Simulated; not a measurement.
# Fe2V2O8, RPBE: a self-consistent calculation at fixed positions

Program: an electronic-structure code (development build), plane waves with its own PAW datasets. The cell matches entry 1544379 of the Crystallography Open Database, at 1.039 times its volume per atom.

## Input

Lengths are in Å, energies in eV and positions fractional. Keys for the starting density, mixing and convergence are left out.

```yaml
crystal:
  lattice:
    - [2.8506874, 4.18982774, 0.0]
    - [2.8506874, -4.18982774, 0.0]
    - [0.0, 0.0, -6.19104231]
  atoms:
    - { symbol: Fe, position: [0.0, 0.0, 0.0] }
    - { symbol: Fe, position: [0.0, 0.0, 0.5] }
    - { symbol: V, position: [0.3599, 0.6401, 0.75] }
    - { symbol: V, position: [0.6401, 0.3599, 0.25] }
    - { symbol: O, position: [0.2413, 0.7587, 0.9676] }
    - { symbol: O, position: [0.7587, 0.2413, 0.4676] }
    - { symbol: O, position: [0.7587, 0.2413, 0.0324] }
    - { symbol: O, position: [0.2413, 0.7587, 0.5324] }
    - { symbol: O, position: [0.2154, 0.2552, 0.75] }
    - { symbol: O, position: [0.7846, 0.7448, 0.25] }
    - { symbol: O, position: [0.2552, 0.2154, 0.25] }
    - { symbol: O, position: [0.7448, 0.7846, 0.75] }
kpoints:
  mp_grid: { grid: [4, 4, 3], shift: [0.5, 0.5, 0.5] }
magnetization:
  spin_polarized: false
scf:
  occupations: { method: fermi_dirac, width: 0.0188 }
  lower_state_search: "off"
hamiltonian:
  pseudopotentials: { kind: paw }
  xc: rpbe
basis:
  ecutwfc: 420
```

## Result

- Free energy: -19358.5652 eV per cell, -1613.2138 eV per atom (its zero depends on the PAW datasets)
- Energy extrapolated to zero smearing: -19358.5556 eV per cell
- Valence electrons: 106
- k-points at the start of the run: 12
- Spin: not polarised

Electrons near each atom are the smooth valence density's integral over a sphere (radii in Å: Fe 1.40, V 1.40, O 0.95). The spheres may overlap, only waves up to 11 Å⁻¹ are summed, and the values aren't ionic charges.

| Atom | Electrons |
|---|---|
| Fe 1 | 15.77 |
| Fe 2 | 15.77 |
| V 3 | 14.43 |
| V 4 | 14.43 |
| O 5 | 5.68 |
| O 6 | 5.68 |
| O 7 | 5.68 |
| O 8 | 5.68 |
| O 9 | 5.66 |
| O 10 | 5.66 |
| O 11 | 5.66 |
| O 12 | 5.66 |

Long-wave Fourier components of the smooth valence density, as its integral over the cell times exp(-iG·r), in electrons:

| h k l | d, Å | Re | Im |
|---|---|---|---|
| 0 1 0 | 4.714 | 17.1 | 0.00 |
| 1 0 0 | 4.714 | 17.1 | 0.00 |
| 1 -1 0 | 4.190 | 21.6 | 0.00 |
| 0 1 1 | 3.750 | -18.2 | 0.00 |
| 0 1 -1 | 3.750 | 18.2 | 0.00 |
| 1 0 1 | 3.750 | 18.2 | 0.00 |
| 1 0 -1 | 3.750 | -18.2 | 0.00 |
| 1 -1 1 | 3.470 | -21.8 | 0.00 |
| 1 -1 -1 | 3.470 | 21.8 | 0.00 |
| 0 0 2 | 3.095 | 4.54 | 0.00 |
| 1 1 0 | 2.851 | 37.8 | 0.00 |
| 0 1 2 | 2.587 | 29.4 | 0.00 |
| 0 1 -2 | 2.587 | 29.4 | 0.00 |
| 1 0 2 | 2.587 | 29.4 | 0.00 |

This state isn't known to be the ground state.
